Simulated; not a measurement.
# Mo4N2, PBE: a self-consistent calculation at fixed positions

Program: an electronic-structure code (development build), plane waves with its own PAW datasets. The cell matches entry 1541975 of the Crystallography Open Database, at 1.022 times its volume per atom.

## Input

Lengths are in Å, energies in eV and positions fractional. Keys for the starting density, mixing and convergence are left out.

```yaml
crystal:
  lattice:
    - [0.0, 4.230227, 0.0]
    - [4.230227, 0.0, 0.0]
    - [2.115113, 2.115113, -4.028787]
  atoms:
    - { symbol: Mo, position: [0.258, 0.258, 0.484] }
    - { symbol: Mo, position: [0.008, 0.508, 0.984] }
    - { symbol: Mo, position: [0.492, 0.992, 0.016] }
    - { symbol: Mo, position: [0.742, 0.742, 0.516] }
    - { symbol: "N", position: [0.0, 0.0, 0.0] }
    - { symbol: "N", position: [0.75, 0.25, 0.5] }
kpoints:
  mp_grid: { grid: [5, 5, 5], shift: [0.0, 0.0, 0.5] }
magnetization:
  spin_polarized: false
scf:
  occupations: { method: fermi_dirac }
  lower_state_search: "off"
hamiltonian:
  pseudopotentials: { kind: paw }
  xc: pbe
basis:
  ecutwfc: 420
```

## Result

- Free energy: -20593.7639 eV per cell, -3432.2940 eV per atom (its zero depends on the PAW datasets)
- Energy extrapolated to zero smearing: -20593.6956 eV per cell
- Valence electrons: 66
- k-points at the start of the run: 18
- Spin: not polarised

Electrons near each atom are the smooth valence density's integral over a sphere (radii in Å: Mo 1.40, N 1.02). The spheres may overlap, only waves up to 11 Å⁻¹ are summed, and the values aren't ionic charges.

| Atom | Electrons |
|---|---|
| Mo 1 | 13.02 |
| Mo 2 | 13.02 |
| Mo 3 | 13.02 |
| Mo 4 | 13.02 |
| N 5 | 5.20 |
| N 6 | 5.20 |

Long-wave Fourier components of the smooth valence density, as its integral over the cell times exp(-iG·r), in electrons:

| h k l | d, Å | Re | Im |
|---|---|---|---|
| 0 1 0 | 3.745 | 2.78 | -2.78 |
| 1 0 0 | 3.745 | 2.78 | 2.78 |
| 0 1 1 | 3.745 | 2.78 | 2.78 |
| 1 0 1 | 3.745 | 2.78 | -2.78 |
| 1 1 0 | 2.402 | -17.8 | 0.00 |
| 1 1 2 | 2.402 | -17.8 | 0.00 |
| 1 -1 1 | 2.402 | -17.8 | 0.00 |
| 1 -1 -1 | 2.402 | -17.8 | 0.00 |
| 0 1 2 | 2.267 | 4.02 | -4.02 |
| 0 1 -1 | 2.267 | 4.02 | 4.02 |
| 1 0 2 | 2.267 | 4.02 | 4.02 |
| 1 0 -1 | 2.267 | 4.02 | -4.02 |
| 0 2 1 | 2.115 | 23.6 | 0.00 |
| 2 0 1 | 2.115 | 23.6 | 0.00 |

This state isn't known to be the ground state.
